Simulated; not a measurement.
# F2Zr2O2Pd, PBEsol with spin-orbit coupling: a self-consistent calculation at fixed positions

Program: an electronic-structure code (development build), plane waves with its own PAW datasets. The cell is a known structure type with other elements put in, at an estimated volume. It was generated, and needn't be a real material.

## Input

Lengths are in Å, energies in eV and positions fractional. Keys for the starting density, mixing and convergence are left out.

```yaml
crystal:
  lattice:
    - [0.0, 3.674202, 0.0]
    - [3.674202, 0.0, 0.0]
    - [1.837101, 1.837101, -6.233087]
  atoms:
    - { symbol: F, position: [0.75, 0.25, 0.5] }
    - { symbol: F, position: [0.25, 0.75, 0.5] }
    - { symbol: Zr, position: [0.3652, 0.3652, 0.2696] }
    - { symbol: Zr, position: [0.6348, 0.6348, 0.7304] }
    - { symbol: O, position: [0.5, 0.0, 0.0] }
    - { symbol: O, position: [0.0, 0.5, 0.0] }
    - { symbol: Pd, position: [0.0, 0.0, 0.0], spin: 1, spin_axis: [0.0, 1.0, 0.0] }
kpoints:
  mp_grid: { grid: [5, 5, 3], shift: [0.0, 0.0, 0.0] }
magnetization:
  noncollinear: true
  spin_orbit: true
scf:
  occupations: { method: fermi_dirac }
hamiltonian:
  pseudopotentials: { kind: paw_fr }
  xc: pbesol
basis:
  ecutwfc: 420
```

## Result

- Free energy: -17890.0662 eV per cell, -2555.7237 eV per atom (its zero depends on the PAW datasets)
- Energy extrapolated to zero smearing: -17890.0013 eV per cell
- Valence electrons: 68
- k-points at the start of the run: 38
- Spin: spinor wavefunctions, with every site's spin moment under 0.01 μB

Electrons near each atom are the smooth valence density's integral over a sphere (radii in Å: F 0.96, Zr 1.40, O 0.95, Pd 1.40). The spheres may overlap, only waves up to 11 Å⁻¹ are summed, and the values aren't ionic charges.

| Atom | Electrons |
|---|---|
| F 1 | 6.73 |
| F 2 | 6.73 |
| Zr 3 | 9.95 |
| Zr 4 | 9.95 |
| O 5 | 5.88 |
| O 6 | 5.88 |
| Pd 7 | 18.91 |

Long-wave Fourier components of the smooth valence density, as its integral over the cell times exp(-iG·r), in electrons:

| h k l | d, Å | Re | Im |
|---|---|---|---|
| 0 0 1 | 6.233 | 11.8 | 0.00 |
| 0 1 0 | 3.524 | 3.78 | 0.00 |
| 0 1 1 | 3.524 | 3.78 | 0.00 |
| 1 0 0 | 3.524 | 3.78 | 0.00 |
| 1 0 1 | 3.524 | 3.78 | 0.00 |
| 0 0 2 | 3.116 | 19.7 | 0.00 |
| 0 1 2 | 2.752 | 19.4 | 0.00 |
| 0 1 -1 | 2.752 | 19.4 | 0.00 |
| 1 0 2 | 2.752 | 19.4 | 0.00 |
| 1 0 -1 | 2.752 | 19.4 | 0.00 |
| 1 1 1 | 2.598 | 2.32 | 0.00 |
| 1 -1 0 | 2.598 | 2.32 | 0.00 |
| 1 1 0 | 2.398 | 10.3 | 0.00 |
| 1 1 2 | 2.398 | 10.3 | 0.00 |

This state isn't known to be the ground state.
